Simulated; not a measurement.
# Sm2Pd6, PBE: a self-consistent calculation at fixed positions

Program: an electronic-structure code (development build), plane waves with its own PAW datasets. The cell is a slab in vacuum. It was generated, and needn't be a real material.

## Input

Lengths are in Å, energies in eV and positions fractional. Keys for the starting density, mixing and convergence are left out.

```yaml
crystal:
  lattice:
    - [4.241909, 0.0, 0.0]
    - [-0.051427, -4.051991, 0.0]
    - [0.0, 0.0, 23.09540439]
  atoms:
    - { symbol: Sm, position: [0.986617, 0.000486, 0.3697883], spin: 5.0 }
    - { symbol: Sm, position: [0.001918, 0.994857, 0.53986464], spin: 5.0 }
    - { symbol: Pd, position: [0.997169, 0.516001, 0.45327729], spin: 1.0 }
    - { symbol: Pd, position: [0.997965, 0.518217, 0.63196141], spin: 1.0 }
    - { symbol: Pd, position: [0.511628, 0.513553, 0.36803859], spin: 1.0 }
    - { symbol: Pd, position: [0.49508, 0.512454, 0.53497766], spin: 1.0 }
    - { symbol: Pd, position: [0.514099, 0.999012, 0.45404702], spin: 1.0 }
    - { symbol: Pd, position: [0.510449, 0.025483, 0.63146494], spin: 1.0 }
kpoints:
  mp_grid: { grid: [4, 5, 1], shift: [0.0, 0.0, 0.0] }
magnetization:
  spin_polarized: true
scf:
  occupations: { method: methfessel_paxton, width: 0.1463 }
hamiltonian:
  pseudopotentials: { kind: paw }
  xc: pbe
efield:
  axis: 3
  dipole_correction: true
  amplitude: -0.18
basis:
  ecutwfc: 420
```

## Result

- Free energy: -58327.8733 eV per cell, -7290.9842 eV per atom (its zero depends on the PAW datasets)
- Energy extrapolated to zero smearing: -58327.8602 eV per cell
- Valence electrons: 140
- k-points at the start of the run: 11
- Spin: collinear
- Total spin moment of the cell: about 10.8 μB

Electrons near each atom are the smooth valence density's integral over a sphere (radii in Å: Sm 1.40, Pd 1.40). The spheres may overlap, only waves up to 11 Å⁻¹ are summed, and the values aren't ionic charges. The spin moments are the program's own, from other spheres that don't overlap.

| Atom | Electrons | Spin moment, μB |
|---|---|---|
| Sm 1 | 13.89 | 5.43 |
| Sm 2 | 13.90 | 5.25 |
| Pd 3 | 17.42 | -0.06 |
| Pd 4 | 17.09 | -0.10 |
| Pd 5 | 17.30 | -0.04 |
| Pd 6 | 17.32 | -0.07 |
| Pd 7 | 17.41 | -0.06 |
| Pd 8 | 17.09 | -0.09 |

Long-wave Fourier components of the smooth valence density, as its integral over the cell times exp(-iG·r), in electrons:

| h k l | d, Å | Re | Im |
|---|---|---|---|
| 0 0 1 | 23.095 | -114 | -0.78 |
| 0 0 2 | 11.548 | 52.8 | 2.22 |
| 0 0 3 | 7.699 | 5.59 | -4.47 |
| 0 0 4 | 5.774 | -30.3 | 6.76 |
| 0 0 5 | 4.619 | 17.4 | -7.61 |
| 1 0 0 | 4.242 | -6.03 | 4.09 |
| 1 0 1 | 4.172 | 6.17 | -0.97 |
| 1 0 -1 | 4.172 | 3.76 | -5.05 |
| 0 1 0 | 4.052 | -6.06 | 3.51 |
| 0 1 1 | 3.991 | 6.30 | -1.20 |
| 0 1 -1 | 3.991 | 3.46 | -5.19 |
| 1 0 2 | 3.982 | -4.48 | -1.73 |
| 1 0 -2 | 3.982 | -0.66 | 2.73 |
| 0 0 6 | 3.849 | 11.6 | 5.82 |

This state isn't known to be the ground state. An open f shell has many self-consistent states, and a run often ends in a higher one.
